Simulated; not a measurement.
# Cl8Sr4, a composed functional: a self-consistent calculation at fixed positions

Program: an electronic-structure code (development build), plane waves with its own PAW datasets. The cell is a known structure type with other elements put in, at an estimated volume. It was generated, and needn't be a real material.

## Input

Lengths are in Å, energies in eV and positions fractional. Keys for the starting density, mixing and convergence are left out.

```yaml
crystal:
  lattice:
    - [8.887951, 0.0, 0.0]
    - [0.0, 11.032653, 0.0]
    - [0.0, 0.0, 4.154151]
  atoms:
    - { symbol: Cl, position: [0.1194, 0.1028, 0.25] }
    - { symbol: Cl, position: [0.8806, 0.8972, 0.75] }
    - { symbol: Cl, position: [0.6194, 0.3972, 0.75] }
    - { symbol: Cl, position: [0.3806, 0.6028, 0.25] }
    - { symbol: Cl, position: [0.8417, 0.6139, 0.25] }
    - { symbol: Cl, position: [0.1583, 0.3861, 0.75] }
    - { symbol: Cl, position: [0.3417, 0.8861, 0.75] }
    - { symbol: Cl, position: [0.6583, 0.1139, 0.25] }
    - { symbol: Sr, position: [0.1083, 0.8111, 0.25] }
    - { symbol: Sr, position: [0.8917, 0.1889, 0.75] }
    - { symbol: Sr, position: [0.6083, 0.6889, 0.75] }
    - { symbol: Sr, position: [0.3917, 0.3111, 0.25] }
kpoints:
  mp_grid: { grid: [2, 2, 4], shift: [0.0, 0.0, 0.0] }
magnetization:
  spin_polarized: false
scf:
  occupations: { method: fermi_dirac, width: 0.1049 }
  lower_state_search: "off"
hamiltonian:
  pseudopotentials: { kind: paw }
  xc: { exchange: r2scan, correlation: pbesol }
basis:
  ecutwfc: 500
```

## Result

- Free energy: -22972.4191 eV per cell, -1914.3683 eV per atom (its zero depends on the PAW datasets)
- Energy extrapolated to zero smearing: -22972.4191 eV per cell
- Valence electrons: 96
- k-points at the start of the run: 12
- Spin: not polarised

Electrons near each atom are the smooth valence density's integral over a sphere (radii in Å: Cl 1.28, Sr 1.40). The spheres may overlap, only waves up to 11 Å⁻¹ are summed, and the values aren't ionic charges.

| Atom | Electrons |
|---|---|
| Cl 1 | 6.25 |
| Cl 2 | 6.25 |
| Cl 3 | 6.25 |
| Cl 4 | 6.25 |
| Cl 5 | 6.23 |
| Cl 6 | 6.23 |
| Cl 7 | 6.23 |
| Cl 8 | 6.23 |
| Sr 9 | 7.89 |
| Sr 10 | 7.89 |
| Sr 11 | 7.89 |
| Sr 12 | 7.89 |

Long-wave Fourier components of the smooth valence density, as its integral over the cell times exp(-iG·r), in electrons:

| h k l | d, Å | Re | Im |
|---|---|---|---|
| 1 1 0 | 6.921 | 13.8 | 0.00 |
| 1 -1 0 | 6.921 | 13.8 | 0.00 |
| 0 2 0 | 5.516 | -11.1 | 0.00 |
| 1 2 0 | 4.687 | 15.8 | 0.00 |
| 1 -2 0 | 4.687 | -15.8 | 0.00 |
| 2 0 0 | 4.444 | -1.75 | 0.00 |
| 2 1 0 | 4.122 | -2.11 | 0.00 |
| 2 -1 0 | 4.122 | 2.11 | 0.00 |
| 1 0 1 | 3.763 | -11.5 | 0.00 |
| 1 0 -1 | 3.763 | 11.5 | 0.00 |
| 1 1 1 | 3.562 | 14.4 | 0.00 |
| 1 1 -1 | 3.562 | -14.4 | 0.00 |
| 1 -1 1 | 3.562 | -14.4 | 0.00 |
| 1 -1 -1 | 3.562 | 14.4 | 0.00 |

This state isn't known to be the ground state.
